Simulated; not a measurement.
# HfLi2F6, a composed functional: a self-consistent calculation at fixed positions

Program: an electronic-structure code (development build), plane waves with its own PAW datasets. The cell is a slab in vacuum. It was generated, and needn't be a real material.

## Input

Lengths are in Å, energies in eV and positions fractional. Keys for the starting density, mixing and convergence are left out.

```yaml
crystal:
  lattice:
    - [4.832777, 0.0, 0.0]
    - [2.402126, -4.281912, 0.0]
    - [0.0, 0.0, 20.48879428]
  atoms:
    - { symbol: Hf, position: [0.964206, 0.011553, 0.58513908] }
    - { symbol: Li, position: [0.319749, 0.341084, 0.47340719] }
    - { symbol: Li, position: [0.676095, 0.672098, 0.46969473] }
    - { symbol: F, position: [0.336128, 0.991988, 0.41486092] }
    - { symbol: F, position: [0.992659, 0.681736, 0.41706519] }
    - { symbol: F, position: [0.665997, 0.326762, 0.41984799] }
    - { symbol: F, position: [0.310556, 0.68868, 0.52537389] }
    - { symbol: F, position: [0.981685, 0.340001, 0.52689059] }
    - { symbol: F, position: [0.669585, 0.011639, 0.5274142] }
kpoints:
  mp_grid: { grid: [4, 4, 1], shift: [0.5, 0.0, 0.0] }
magnetization:
  spin_polarized: false
scf:
  occupations: { method: fermi_dirac, width: 0.0221 }
  lower_state_search: "off"
hamiltonian:
  pseudopotentials: { kind: paw }
  xc: { exchange: { b88: 0.86, rpbe: 0.14 }, correlation: lyp }
efield:
  axis: 3
  dipole_correction: true
  amplitude: 0.254
basis:
  ecutwfc: 420
```

## Result

- Free energy: -21018.8438 eV per cell, -2335.4271 eV per atom (its zero depends on the PAW datasets)
- Energy extrapolated to zero smearing: -21018.8354 eV per cell
- Valence electrons: 74
- k-points at the start of the run: 8
- Spin: not polarised

Electrons near each atom are the smooth valence density's integral over a sphere (radii in Å: Hf 1.40, Li 1.40, F 0.96). The spheres may overlap, only waves up to 11 Å⁻¹ are summed, and the values aren't ionic charges.

| Atom | Electrons |
|---|---|
| Hf 1 | 24.05 |
| Li 2 | 3.59 |
| Li 3 | 3.73 |
| F 4 | 6.48 |
| F 5 | 6.51 |
| F 6 | 6.50 |
| F 7 | 6.69 |
| F 8 | 6.71 |
| F 9 | 6.78 |

Long-wave Fourier components of the smooth valence density, as its integral over the cell times exp(-iG·r), in electrons:

| h k l | d, Å | Re | Im |
|---|---|---|---|
| 0 0 1 | 20.489 | -66.5 | 4.85 |
| 0 0 2 | 10.244 | 46.8 | -8.31 |
| 0 0 3 | 6.830 | -21.3 | 9.93 |
| 0 0 4 | 5.122 | -2.49 | -10.2 |
| 0 1 0 | 4.282 | 19.4 | -0.87 |
| 1 0 0 | 4.215 | 18.7 | 5.24 |
| 1 1 0 | 4.203 | 19.1 | 3.56 |
| 0 1 1 | 4.191 | -15.2 | 11.1 |
| 0 1 -1 | 4.191 | -17.5 | -9.58 |
| 1 0 1 | 4.128 | -18.3 | 6.00 |
| 1 0 -1 | 4.128 | -13.5 | -15.1 |
| 1 1 1 | 4.117 | -17.8 | 7.49 |
| 1 1 -1 | 4.117 | -14.7 | -13.7 |
| 0 0 5 | 4.098 | 18.6 | 9.88 |

This state isn't known to be the ground state.
